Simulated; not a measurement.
# W, BLYP: a self-consistent calculation at fixed positions

Program: an electronic-structure code (development build), plane waves with its own PAW datasets. The system is an isolated atom, molecule or cluster in a periodic box.

## Input

Lengths are in Å, energies in eV and positions fractional. Keys for the starting density, mixing and convergence are left out.

```yaml
crystal:
  lattice:
    - [9.468178, 0.0, 0.0]
    - [0.0, 9.045708, 0.0]
    - [0.0, 0.0, 9.47474]
  atoms:
    - { symbol: W, position: [0.5, 0.5, 0.5], spin: 3.0 }
kpoints:
  mp_grid: { grid: [1, 1, 1], shift: [0.0, 0.0, 0.0] }
magnetization:
  spin_polarized: true
scf:
  occupations: { method: gaussian, width: 0.0995 }
hamiltonian:
  pseudopotentials: { kind: paw }
  xc: blyp
basis:
  ecutwfc: 420
total_charge: 1
```

## Result

- Free energy: -10396.0356 eV per cell, -10396.0356 eV per atom (its zero depends on the PAW datasets)
- Energy extrapolated to zero smearing: -10396.0075 eV per cell
- Valence electrons: 13
- k-points at the start of the run: 1 (the crystal's symmetry wasn't imposed)
- Spin: collinear
- Total spin moment of the cell: about 5.0 μB

Electrons near each atom are the smooth valence density's integral over a sphere (radii in Å: W 1.40). The spheres may overlap, only waves up to 11 Å⁻¹ are summed, and the values aren't ionic charges. The spin moments are the program's own, from other spheres that don't overlap.

| Atom | Electrons | Spin moment, μB |
|---|---|---|
| W 1 | 11.65 | 5.00 |

Long-wave Fourier components of the smooth valence density, as its integral over the cell times exp(-iG·r), in electrons:

| h k l | d, Å | Re | Im |
|---|---|---|---|
| 0 0 1 | 9.475 | -12.2 | 0.00 |
| 1 0 0 | 9.468 | -12.2 | 0.00 |
| 0 1 0 | 9.046 | -12.1 | 0.00 |
| 1 0 1 | 6.697 | 11.5 | 0.00 |
| 1 0 -1 | 6.697 | 11.5 | 0.00 |
| 0 1 1 | 6.543 | 11.4 | 0.00 |
| 0 1 -1 | 6.543 | 11.4 | 0.00 |
| 1 1 0 | 6.540 | 11.4 | 0.00 |
| 1 -1 0 | 6.540 | 11.4 | 0.00 |
| 1 1 1 | 5.383 | -10.7 | 0.00 |
| 1 1 -1 | 5.383 | -10.7 | 0.00 |
| 1 -1 1 | 5.383 | -10.7 | 0.00 |
| 1 -1 -1 | 5.383 | -10.7 | 0.00 |
| 0 0 2 | 4.737 | 10.2 | 0.00 |

This state isn't known to be the ground state.
